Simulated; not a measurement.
# O8Li2K4V2, PBE: a self-consistent calculation at fixed positions

Program: an electronic-structure code (development build), plane waves with its own PAW datasets. The cell is disordered. It was generated, and needn't be a real material.

## Input

Lengths are in Å, energies in eV and positions fractional. Keys for the starting density, mixing and convergence are left out.

```yaml
crystal:
  lattice:
    - [5.915039, -0.303809, -0.71652]
    - [-0.956246, 6.756947, -0.05611]
    - [-0.945584, 0.049744, 6.53409]
  atoms:
    - { symbol: O, position: [0.168487, 0.153948, 0.041035] }
    - { symbol: O, position: [0.510213, 0.785012, 0.731298] }
    - { symbol: O, position: [0.27992, 0.223519, 0.299192] }
    - { symbol: O, position: [0.716611, 0.598721, 0.172139] }
    - { symbol: O, position: [0.603783, 0.417304, 0.960078] }
    - { symbol: O, position: [0.506729, 0.192257, 0.061347] }
    - { symbol: O, position: [0.0178, 0.740311, 0.355035] }
    - { symbol: O, position: [0.381822, 0.831581, 0.999446] }
    - { symbol: Li, position: [0.320988, 0.220307, 0.733064] }
    - { symbol: Li, position: [0.730923, 0.177077, 0.852519] }
    - { symbol: K, position: [0.97611, 0.870701, 0.772976] }
    - { symbol: K, position: [0.083623, 0.496034, 0.100707] }
    - { symbol: V, position: [0.405438, 0.84109, 0.387333] }
    - { symbol: V, position: [0.185665, 0.551113, 0.606889] }
    - { symbol: K, position: [0.858789, 0.06141, 0.288975] }
    - { symbol: K, position: [0.642875, 0.454684, 0.512246] }
kpoints:
  mp_grid: { grid: [3, 3, 3], shift: [0.0, 0.5, 0.0] }
magnetization:
  spin_polarized: false
scf:
  occupations: { method: fermi_dirac }
  lower_state_search: "off"
hamiltonian:
  pseudopotentials: { kind: paw }
  xc: pbe
basis:
  ecutwfc: 420
```

## Result

- Free energy: -16904.2751 eV per cell, -1056.5172 eV per atom (its zero depends on the PAW datasets)
- Energy extrapolated to zero smearing: -16903.9955 eV per cell
- Valence electrons: 116
- k-points at the start of the run: 14
- Spin: not polarised

Electrons near each atom are the smooth valence density's integral over a sphere (radii in Å: O 0.95, Li 1.40, K 1.40, V 1.40). The spheres may overlap, only waves up to 11 Å⁻¹ are summed, and the values aren't ionic charges.

| Atom | Electrons |
|---|---|
| O 1 | 5.42 |
| O 2 | 5.41 |
| O 3 | 5.41 |
| O 4 | 5.33 |
| O 5 | 5.38 |
| O 6 | 5.38 |
| O 7 | 5.47 |
| O 8 | 5.35 |
| Li 9 | 2.73 |
| Li 10 | 2.66 |
| K 11 | 7.93 |
| K 12 | 7.99 |
| V 13 | 11.64 |
| V 14 | 11.78 |
| K 15 | 7.95 |
| K 16 | 7.96 |

Long-wave Fourier components of the smooth valence density, as its integral over the cell times exp(-iG·r), in electrons:

| h k l | d, Å | Re | Im |
|---|---|---|---|
| 0 1 0 | 6.699 | -5.53 | 10.2 |
| 0 0 1 | 6.370 | 0.15 | -11.1 |
| 1 0 0 | 5.654 | -6.13 | -12.9 |
| 1 0 -1 | 4.917 | -2.09 | 5.74 |
| 1 -1 0 | 4.793 | -5.37 | -2.91 |
| 0 1 -1 | 4.690 | 10.4 | -9.83 |
| 0 1 1 | 4.545 | -0.51 | -19.2 |
| 1 -1 -1 | 4.261 | 8.99 | -8.46 |
| 1 1 0 | 3.966 | 1.88 | -0.65 |
| 1 0 1 | 3.766 | -0.73 | 2.16 |
| 1 1 -1 | 3.722 | 2.29 | -11.7 |
| 1 -1 1 | 3.508 | 0.72 | -7.48 |
| 0 2 0 | 3.349 | -3.07 | 1.55 |
| 0 0 2 | 3.185 | 2.14 | -1.35 |

This state isn't known to be the ground state.
